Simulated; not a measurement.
# NaO3Os2, PBE: a self-consistent calculation at fixed positions

Program: an electronic-structure code (development build), plane waves with its own PAW datasets. The cell is a known structure type with other elements put in, then strained and with its atoms displaced. It was generated, and needn't be a real material.

## Input

Lengths are in Å, energies in eV and positions fractional. Keys for the starting density, mixing and convergence are left out.

```yaml
crystal:
  lattice:
    - [3.092593, 0.03882, -0.003341]
    - [-1.512677, 2.788202, 0.068608]
    - [-0.008529, 0.197303, 7.920132]
  atoms:
    - { symbol: Na, position: [0.018573, 0.968174, 0.502546] }
    - { symbol: O, position: [0.272287, 0.640079, 0.669355] }
    - { symbol: O, position: [0.642508, 0.349571, 0.321512] }
    - { symbol: O, position: [0.081462, 0.031475, 0.0006] }
    - { symbol: Os, position: [0.369298, 0.730863, 0.186623] }
    - { symbol: Os, position: [0.712276, 0.376298, 0.834521] }
kpoints:
  mp_grid: { grid: [7, 6, 3], shift: [0.5, 0.5, 0.0] }
magnetization:
  spin_polarized: false
scf:
  occupations: { method: gaussian, width: 0.0354 }
  lower_state_search: "off"
hamiltonian:
  pseudopotentials: { kind: paw }
  xc: pbe
basis:
  ecutwfc: 420
```

## Result

- Free energy: -25950.0621 eV per cell, -4325.0103 eV per atom (its zero depends on the PAW datasets)
- Energy extrapolated to zero smearing: -25950.0600 eV per cell
- Valence electrons: 59
- k-points at the start of the run: 63
- Spin: not polarised

Electrons near each atom are the smooth valence density's integral over a sphere (radii in Å: Na 1.40, O 0.95, Os 1.40). The spheres may overlap, only waves up to 11 Å⁻¹ are summed, and the values aren't ionic charges.

| Atom | Electrons |
|---|---|
| Na 1 | 8.75 |
| O 2 | 5.64 |
| O 3 | 5.67 |
| O 4 | 5.65 |
| Os 5 | 14.81 |
| Os 6 | 14.69 |

Long-wave Fourier components of the smooth valence density, as its integral over the cell times exp(-iG·r), in electrons:

| h k l | d, Å | Re | Im |
|---|---|---|---|
| 0 0 1 | 7.913 | 4.98 | -0.89 |
| 0 0 2 | 3.957 | -6.84 | 1.18 |
| 0 1 0 | 2.804 | -1.69 | 2.88 |
| 1 0 0 | 2.736 | -0.74 | -1.71 |
| 0 1 1 | 2.685 | 3.19 | -5.92 |
| 1 -1 0 | 2.680 | -3.28 | -4.86 |
| 0 0 3 | 2.638 | -9.45 | 4.05 |
| 0 1 -1 | 2.604 | -9.31 | 2.08 |
| 1 0 1 | 2.603 | -9.84 | 6.15 |
| 1 0 -1 | 2.569 | 0.99 | -4.07 |
| 1 -1 -1 | 2.559 | -9.33 | 0.02 |
| 1 -1 1 | 2.519 | 0.64 | -0.19 |
| 0 1 2 | 2.342 | 28.0 | -5.03 |
| 1 0 2 | 2.273 | 0.22 | -1.72 |

This state isn't known to be the ground state.
